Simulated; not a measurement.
# B4Fe4O12, PBE +U: a self-consistent calculation at fixed positions

Program: an electronic-structure code (development build), plane waves with its own PAW datasets. The cell matches entry 1511131 of the Crystallography Open Database, at 1.038 times its volume per atom.

## Input

Lengths are in Å, energies in eV and positions fractional. Keys for the starting density, mixing and convergence are left out.

```yaml
crystal:
  lattice:
    - [2.34213435, 1.35223071, 4.89185086]
    - [-2.34213435, 1.35223071, 4.89185086]
    - [0.0, -5.40892284, 9.78370172]
  atoms:
    - { symbol: B, position: [0.25, 0.25, 0.125], spin: 0.0 }
    - { symbol: B, position: [0.25, 0.25, 0.625], spin: 0.0 }
    - { symbol: B, position: [0.75, 0.75, 0.375], spin: 0.0 }
    - { symbol: B, position: [0.75, 0.75, 0.875], spin: 0.0 }
    - { symbol: Fe, position: [0.0, 0.0, 0.0], spin: 4.0 }
    - { symbol: Fe, position: [0.0, 0.0, 0.5], spin: 4.0 }
    - { symbol: Fe, position: [0.5, 0.5, 0.25], spin: -4.0 }
    - { symbol: Fe, position: [0.5, 0.5, 0.75], spin: -4.0 }
    - { symbol: O, position: [0.5481, 0.9519, 0.125], spin: 0.0 }
    - { symbol: O, position: [0.5481, 0.9519, 0.625], spin: 0.0 }
    - { symbol: O, position: [0.25, 0.5481, 0.47595], spin: 0.0 }
    - { symbol: O, position: [0.25, 0.5481, 0.97595], spin: 0.0 }
    - { symbol: O, position: [0.9519, 0.25, 0.27405], spin: 0.0 }
    - { symbol: O, position: [0.9519, 0.25, 0.77405], spin: 0.0 }
    - { symbol: O, position: [0.4519, 0.0481, 0.375], spin: 0.0 }
    - { symbol: O, position: [0.4519, 0.0481, 0.875], spin: 0.0 }
    - { symbol: O, position: [0.75, 0.4519, 0.02405], spin: 0.0 }
    - { symbol: O, position: [0.75, 0.4519, 0.52405], spin: 0.0 }
    - { symbol: O, position: [0.0481, 0.75, 0.22595], spin: 0.0 }
    - { symbol: O, position: [0.0481, 0.75, 0.72595], spin: 0.0 }
kpoints:
  mp_grid: { grid: [5, 5, 3], shift: [0.5, 0.5, 0.0] }
magnetization:
  spin_polarized: true
scf:
  occupations: { method: fermi_dirac }
hamiltonian:
  pseudopotentials: { kind: paw }
  xc: pbe
  hubbard: { projectors: atomic, sites: [{ species: Fe, l: d, u_eff: 4.04 }] }
basis:
  ecutwfc: 420
```

## Result

- Free energy: -25353.6783 eV per cell, -1267.6839 eV per atom (its zero depends on the PAW datasets)
- Energy extrapolated to zero smearing: -25353.6783 eV per cell
- Valence electrons: 148
- k-points at the start of the run: 38
- Spin: collinear
- Total spin moment of the cell: about 0.0 μB

Electrons near each atom are the smooth valence density's integral over a sphere (radii in Å: B 1.15, Fe 1.40, O 0.95). The spheres may overlap, only waves up to 11 Å⁻¹ are summed, and the values aren't ionic charges. The spin moments are the program's own, from other spheres that don't overlap.

| Atom | Electrons | Spin moment, μB |
|---|---|---|
| B 1 | 5.06 | 0.00 |
| B 2 | 5.06 | 0.00 |
| B 3 | 5.06 | 0.00 |
| B 4 | 5.06 | 0.00 |
| Fe 5 | 15.47 | 3.93 |
| Fe 6 | 15.47 | 3.93 |
| Fe 7 | 15.47 | -3.93 |
| Fe 8 | 15.47 | -3.93 |
| O 9 | 5.87 | 0.00 |
| O 10 | 5.87 | 0.00 |
| O 11 | 5.87 | 0.00 |
| O 12 | 5.87 | 0.00 |
| O 13 | 5.87 | 0.00 |
| O 14 | 5.87 | 0.00 |
| O 15 | 5.87 | 0.00 |
| O 16 | 5.87 | 0.00 |
| O 17 | 5.87 | 0.00 |
| O 18 | 5.87 | 0.00 |
| O 19 | 5.87 | 0.00 |
| O 20 | 5.87 | 0.00 |

Long-wave Fourier components of the smooth valence density, as its integral over the cell times exp(-iG·r), in electrons:

| h k l | d, Å | Re | Im |
|---|---|---|---|
| 1 0 2 | 3.550 | 34.4 | 0.00 |
| 0 1 2 | 3.550 | 34.4 | 0.00 |
| 1 1 0 | 3.550 | 34.4 | 0.00 |
| 1 2 2 | 2.721 | 52.7 | 0.00 |
| 2 1 2 | 2.721 | 52.7 | 0.00 |
| 1 1 4 | 2.721 | 52.7 | 0.00 |
| 2 2 4 | 2.446 | -10.3 | 0.00 |
| 1 -1 0 | 2.342 | 19.9 | 0.00 |
| 0 1 -2 | 2.342 | 19.9 | 0.00 |
| 1 0 -2 | 2.342 | 19.9 | 0.00 |
| 0 2 2 | 2.112 | 32.5 | 0.00 |
| 2 0 2 | 2.112 | -32.5 | 0.00 |
| 1 0 4 | 2.112 | 32.5 | 0.00 |
| 0 1 4 | 2.112 | -32.5 | 0.00 |

This state isn't known to be the ground state.
